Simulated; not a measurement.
# Sr2Sc4S6, a composed functional: a self-consistent calculation at fixed positions

Program: an electronic-structure code (development build), plane waves with its own PAW datasets. The cell is a known structure type with other elements put in, then strained and with its atoms displaced. It was generated, and needn't be a real material.

## Input

Lengths are in Å, energies in eV and positions fractional. Keys for the starting density, mixing and convergence are left out.

```yaml
crystal:
  lattice:
    - [4.521465, 5.915487, -0.056023]
    - [4.41584, -5.832792, 0.034777]
    - [0.012786, 0.042782, -5.575402]
  atoms:
    - { symbol: Sr, position: [0.713455, 0.317265, 0.697313] }
    - { symbol: Sr, position: [0.335024, 0.709295, 0.233063] }
    - { symbol: Sc, position: [0.841157, 0.874195, 0.005763] }
    - { symbol: Sc, position: [0.15502, 0.159596, 0.506875] }
    - { symbol: Sc, position: [0.164856, 0.167612, 0.029185] }
    - { symbol: Sc, position: [0.816495, 0.827585, 0.497724] }
    - { symbol: S, position: [0.605405, 0.830935, 0.761245] }
    - { symbol: S, position: [0.411252, 0.185479, 0.265185] }
    - { symbol: S, position: [0.818147, 0.559489, 0.263847] }
    - { symbol: S, position: [0.172337, 0.391041, 0.740406] }
    - { symbol: S, position: [0.112258, 0.886292, 0.761003] }
    - { symbol: S, position: [0.885014, 0.14588, 0.25646] }
kpoints:
  mp_grid: { grid: [3, 3, 3], shift: [0.5, 0.5, 0.0] }
magnetization:
  spin_polarized: false
scf:
  occupations: { method: methfessel_paxton, width: 0.0244 }
  lower_state_search: "off"
hamiltonian:
  pseudopotentials: { kind: paw }
  xc: { exchange: b88, correlation: vwn5 }
basis:
  ecutwfc: 420
```

## Result

- Free energy: -21403.9973 eV per cell, -1783.6664 eV per atom (its zero depends on the PAW datasets)
- Energy extrapolated to zero smearing: -21403.9970 eV per cell
- Valence electrons: 100
- k-points at the start of the run: 14
- Spin: not polarised

Electrons near each atom are the smooth valence density's integral over a sphere (radii in Å: Sr 1.40, Sc 1.40, S 1.32). The spheres may overlap, only waves up to 11 Å⁻¹ are summed, and the values aren't ionic charges.

| Atom | Electrons |
|---|---|
| Sr 1 | 7.94 |
| Sr 2 | 7.90 |
| Sc 3 | 10.20 |
| Sc 4 | 10.44 |
| Sc 5 | 10.27 |
| Sc 6 | 10.19 |
| S 7 | 5.70 |
| S 8 | 5.57 |
| S 9 | 5.42 |
| S 10 | 5.67 |
| S 11 | 5.59 |
| S 12 | 5.63 |

Long-wave Fourier components of the smooth valence density, as its integral over the cell times exp(-iG·r), in electrons:

| h k l | d, Å | Re | Im |
|---|---|---|---|
| 1 0 0 | 7.175 | 17.8 | 2.30 |
| 0 1 0 | 7.050 | 18.9 | -3.10 |
| 1 -1 0 | 5.873 | 28.0 | 3.65 |
| 0 0 1 | 5.575 | -2.54 | -2.15 |
| 1 1 0 | 4.468 | -7.64 | -4.65 |
| 1 0 1 | 4.430 | -3.12 | -1.82 |
| 0 1 -1 | 4.385 | 1.26 | 2.19 |
| 1 0 -1 | 4.375 | 4.43 | -5.09 |
| 0 1 1 | 4.361 | 4.45 | 2.02 |
| 1 -1 1 | 4.075 | 0.66 | 3.04 |
| 1 -1 -1 | 4.013 | 1.03 | 2.99 |
| 2 -1 0 | 3.610 | 20.3 | -1.53 |
| 2 0 0 | 3.587 | -22.6 | 0.68 |
| 1 -2 0 | 3.562 | 25.0 | 3.10 |

This state isn't known to be the ground state.
